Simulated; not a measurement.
# P2Cu3K3, a composed functional: a self-consistent calculation at fixed positions

Program: an electronic-structure code (development build), plane waves with its own PAW datasets. The cell is strained, with displaced atoms. It was generated, and needn't be a real material.

## Input

Lengths are in Å, energies in eV and positions fractional. Keys for the starting density, mixing and convergence are left out.

```yaml
crystal:
  lattice:
    - [2.865471, 4.912486, 0.022026]
    - [-2.954014, 4.963607, -0.057609]
    - [0.122004, -3.315891, 6.698789]
  atoms:
    - { symbol: P, position: [0.760903, 0.736986, 0.229873] }
    - { symbol: P, position: [0.279082, 0.223556, 0.783129] }
    - { symbol: Cu, position: [0.491576, 0.499348, 0.997099] }
    - { symbol: Cu, position: [0.042693, 0.495377, 0.000873] }
    - { symbol: Cu, position: [0.51955, 0.978319, 0.991289] }
    - { symbol: K, position: [0.470968, 0.563739, 0.490882] }
    - { symbol: K, position: [0.131569, 0.096275, 0.294657] }
    - { symbol: K, position: [0.834811, 0.955364, 0.694193] }
kpoints:
  mp_grid: { grid: [2, 2, 2], shift: [0, 0, 0] }
magnetization:
  spin_polarized: false
scf:
  occupations: { method: cold, width: 0.2595 }
hamiltonian:
  pseudopotentials: { kind: paw }
  xc: { exchange: pbe, correlation: pbe, exx: { coeff: 0.305 } }
basis:
  ecutwfc: 420
```

## Result

The hybrid ran on the mesh above. Its free energy and density were then corrected to a 4×4×3 mesh, by adding the change that a PBE run showed between the two meshes.

- Free energy: -26005.5225 eV per cell, -3250.6903 eV per atom (its zero depends on the PAW datasets)
- Valence electrons: 94
- k-points at the start of the run: 8
- Spin: not polarised

Electrons near each atom are the smooth valence density's integral over a sphere (radii in Å: P 1.39, Cu 1.40, K 1.40). The spheres may overlap, only waves up to 11 Å⁻¹ are summed, and the values aren't ionic charges.

| Atom | Electrons |
|---|---|
| P 1 | 4.58 |
| P 2 | 4.95 |
| Cu 3 | 18.63 |
| Cu 4 | 18.74 |
| Cu 5 | 18.67 |
| K 6 | 7.81 |
| K 7 | 7.86 |
| K 8 | 7.90 |

Long-wave Fourier components of the smooth valence density, as its integral over the cell times exp(-iG·r), in electrons:

| h k l | d, Å | Re | Im |
|---|---|---|---|
| 0 0 1 | 6.685 | 42.7 | 0.53 |
| 0 1 0 | 4.867 | -10.9 | 2.44 |
| 1 0 0 | 4.850 | -16.4 | -3.65 |
| 1 1 -1 | 4.802 | -12.2 | 6.01 |
| 0 1 -1 | 4.561 | -15.9 | -3.38 |
| 1 0 -1 | 4.421 | -9.56 | -0.05 |
| 1 1 0 | 4.418 | -14.0 | 3.13 |
| 1 0 1 | 3.567 | -16.5 | -5.29 |
| 1 1 -2 | 3.530 | -13.4 | 4.95 |
| 0 1 1 | 3.511 | -13.4 | 1.73 |
| 0 0 2 | 3.342 | 37.9 | 2.45 |
| 0 1 -2 | 3.184 | -31.1 | 5.01 |
| 1 1 1 | 3.103 | -30.4 | 4.77 |
| 1 0 -2 | 3.092 | -30.9 | -1.27 |

This state isn't known to be the ground state.
